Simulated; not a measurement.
# Sr2H2Br2, a composed functional: a self-consistent calculation at fixed positions

Program: an electronic-structure code (development build), plane waves with its own PAW datasets. The cell is a known structure type with other elements put in, at an estimated volume. It was generated, and needn't be a real material.

## Input

Lengths are in Å, energies in eV and positions fractional. Keys for the starting density, mixing and convergence are left out.

```yaml
crystal:
  lattice:
    - [4.209943, 0.0, 0.0]
    - [0.0, 4.209943, 0.0]
    - [0.0, 0.0, 7.147663]
  atoms:
    - { symbol: Sr, position: [0.0, 0.5, 0.199] }
    - { symbol: Sr, position: [0.5, 0.0, 0.801] }
    - { symbol: H, position: [0.0, 0.0, 0.0] }
    - { symbol: H, position: [0.5, 0.5, 0.0] }
    - { symbol: Br, position: [0.0, 0.5, 0.66] }
    - { symbol: Br, position: [0.5, 0.0, 0.34] }
kpoints:
  mp_grid: { grid: [4, 4, 3], shift: [0.0, 0.0, 0.0] }
magnetization:
  spin_polarized: false
scf:
  occupations: { method: tetrahedron }
  lower_state_search: "off"
hamiltonian:
  pseudopotentials: { kind: paw }
  xc: { exchange: r2scan, correlation: pbesol }
basis:
  ecutwfc: 500
```

## Result

- Free energy: -12764.3209 eV per cell, -2127.3868 eV per atom (its zero depends on the PAW datasets)
- Valence electrons: 36
- k-points at the start of the run: 12
- Spin: not polarised

Electrons near each atom are the smooth valence density's integral over a sphere (radii in Å: Sr 1.40, H 0.66, Br 1.40). The spheres may overlap, only waves up to 11 Å⁻¹ are summed, and the values aren't ionic charges.

| Atom | Electrons |
|---|---|
| Sr 1 | 7.99 |
| Sr 2 | 7.99 |
| H 3 | 0.66 |
| H 4 | 0.66 |
| Br 5 | 6.21 |
| Br 6 | 6.21 |

Long-wave Fourier components of the smooth valence density, as its integral over the cell times exp(-iG·r), in electrons:

| h k l | d, Å | Re | Im |
|---|---|---|---|
| 0 0 1 | 7.148 | 0.87 | 0.00 |
| 0 1 1 | 3.627 | 0.00 | 4.07 |
| 0 1 -1 | 3.627 | 0.00 | -4.07 |
| 1 0 1 | 3.627 | 0.00 | -4.07 |
| 1 0 -1 | 3.627 | 0.00 | 4.07 |
| 0 0 2 | 3.574 | -10.2 | 0.00 |
| 1 1 0 | 2.977 | -13.2 | 0.00 |
| 1 -1 0 | 2.977 | -13.2 | 0.00 |
| 1 1 1 | 2.748 | 1.58 | 0.00 |
| 1 1 -1 | 2.748 | 1.58 | 0.00 |
| 1 -1 1 | 2.748 | 1.58 | 0.00 |
| 1 -1 -1 | 2.748 | 1.58 | 0.00 |
| 0 1 2 | 2.724 | 0.00 | 9.21 |
| 0 1 -2 | 2.724 | 0.00 | -9.21 |

This state isn't known to be the ground state.
